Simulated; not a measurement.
# TaHO3, HSE06: a self-consistent calculation at fixed positions

Program: an electronic-structure code (development build), plane waves with its own PAW datasets. The system is an isolated atom, molecule or cluster in a periodic box.

## Input

Lengths are in Å, energies in eV and positions fractional. Keys for the starting density, mixing and convergence are left out.

```yaml
crystal:
  lattice:
    - [11.97007, 0.0, 0.0]
    - [0.0, 12.122431, 0.0]
    - [0.0, 0.0, 12.200809]
  atoms:
    - { symbol: Ta, position: [0.459324628, 0.52022319, 0.481538202] }
    - { symbol: H, position: [0.414831402, 0.632605975, 0.365033882] }
    - { symbol: O, position: [0.627929594, 0.501267258, 0.464209427] }
    - { symbol: O, position: [0.372070406, 0.367394025, 0.447487047] }
    - { symbol: O, position: [0.417654013, 0.569095842, 0.634966118] }
kpoints:
  mp_grid: { grid: [1, 1, 1], shift: [0, 0, 0] }
magnetization:
  spin_polarized: false
scf:
  occupations: { method: gaussian, width: 0.0381 }
hamiltonian:
  pseudopotentials: { kind: paw }
  xc: hse06
basis:
  ecutwfc: 420
```

## Result

- Free energy: -11640.2742 eV per cell, -2328.0548 eV per atom (its zero depends on the PAW datasets)
- Valence electrons: 32
- k-points at the start of the run: 1
- Spin: not polarised

Electrons near each atom are the smooth valence density's integral over a sphere (radii in Å: Ta 1.40, H 0.66, O 0.95). The spheres may overlap, only waves up to 11 Å⁻¹ are summed, and the values aren't ionic charges.

| Atom | Electrons |
|---|---|
| Ta 1 | 10.85 |
| H 2 | 0.58 |
| O 3 | 5.37 |
| O 4 | 5.29 |
| O 5 | 5.38 |

Long-wave Fourier components of the smooth valence density, as its integral over the cell times exp(-iG·r), in electrons:

| h k l | d, Å | Re | Im |
|---|---|---|---|
| 0 0 1 | 12.201 | -28.0 | -0.89 |
| 0 1 0 | 12.122 | -27.9 | 0.38 |
| 1 0 0 | 11.970 | -25.9 | -6.47 |
| 0 1 1 | 8.599 | 22.0 | 0.91 |
| 0 1 -1 | 8.599 | 27.1 | 0.20 |
| 1 0 1 | 8.544 | 23.7 | 5.17 |
| 1 0 -1 | 8.544 | 21.5 | 4.66 |
| 1 1 0 | 8.518 | 21.6 | 3.16 |
| 1 -1 0 | 8.518 | 24.0 | 5.55 |
| 1 1 1 | 6.984 | -18.0 | -1.08 |
| 1 1 -1 | 6.984 | -18.9 | -4.49 |
| 1 -1 1 | 6.984 | -24.9 | -5.00 |
| 1 -1 -1 | 6.984 | -18.2 | -1.90 |
| 0 0 2 | 6.100 | 18.6 | 3.64 |

This state isn't known to be the ground state.
